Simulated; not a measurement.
# Ba2In4Ir2, PBEsol: a self-consistent calculation at fixed positions

Program: an electronic-structure code (development build), plane waves with its own PAW datasets. The cell is strained, with displaced atoms. It was generated, and needn't be a real material.

## Input

Lengths are in Å, energies in eV and positions fractional. Keys for the starting density, mixing and convergence are left out.

```yaml
crystal:
  lattice:
    - [4.521787, 0.035858, 0.04855]
    - [2.21433, -5.735013, 0.092395]
    - [-0.088273, 0.095378, -8.450326]
  atoms:
    - { symbol: Ba, position: [0.041743, 0.88136, 0.740562] }
    - { symbol: Ba, position: [0.945995, 0.099713, 0.252812] }
    - { symbol: In, position: [0.330062, 0.322801, 0.943182] }
    - { symbol: In, position: [0.673532, 0.658619, 0.446479] }
    - { symbol: In, position: [0.662904, 0.668632, 0.058643] }
    - { symbol: In, position: [0.322268, 0.335921, 0.551255] }
    - { symbol: Ir, position: [0.79365, 0.440171, 0.751819] }
    - { symbol: Ir, position: [0.2112, 0.56592, 0.249517] }
kpoints:
  mp_grid: { grid: [4, 3, 2], shift: [0.0, 0.0, 0.0] }
magnetization:
  spin_polarized: false
scf:
  occupations: { method: gaussian, width: 0.049 }
  lower_state_search: "off"
hamiltonian:
  pseudopotentials: { kind: paw }
  xc: pbesol
basis:
  ecutwfc: 420
```

## Result

- Free energy: -57427.6518 eV per cell, -7178.4565 eV per atom (its zero depends on the PAW datasets)
- Energy extrapolated to zero smearing: -57427.6501 eV per cell
- Valence electrons: 106
- k-points at the start of the run: 14
- Spin: not polarised

Electrons near each atom are the smooth valence density's integral over a sphere (radii in Å: Ba 1.40, In 1.40, Ir 1.40). The spheres may overlap, only waves up to 11 Å⁻¹ are summed, and the values aren't ionic charges.

| Atom | Electrons |
|---|---|
| Ba 1 | 7.39 |
| Ba 2 | 7.40 |
| In 3 | 11.47 |
| In 4 | 11.50 |
| In 5 | 11.48 |
| In 6 | 11.49 |
| Ir 7 | 15.85 |
| Ir 8 | 15.86 |

Long-wave Fourier components of the smooth valence density, as its integral over the cell times exp(-iG·r), in electrons:

| h k l | d, Å | Re | Im |
|---|---|---|---|
| 0 0 1 | 8.447 | -0.70 | -0.30 |
| 0 1 0 | 5.751 | -37.8 | 0.71 |
| 0 1 -1 | 4.806 | -14.0 | 0.00 |
| 0 1 1 | 4.703 | 15.4 | -0.57 |
| 1 0 0 | 4.231 | -1.17 | -0.02 |
| 0 0 2 | 4.224 | -7.38 | -0.19 |
| 1 1 0 | 4.184 | -6.61 | 0.08 |
| 1 0 -1 | 3.800 | 8.76 | -0.70 |
| 1 1 -1 | 3.792 | -10.4 | 1.12 |
| 1 0 1 | 3.766 | -10.9 | 0.82 |
| 1 1 1 | 3.708 | 9.50 | -1.86 |
| 0 1 -2 | 3.443 | -0.29 | -0.95 |
| 0 1 2 | 3.367 | 3.12 | -1.61 |
| 1 1 -2 | 3.015 | -21.3 | -0.36 |

This state isn't known to be the ground state.
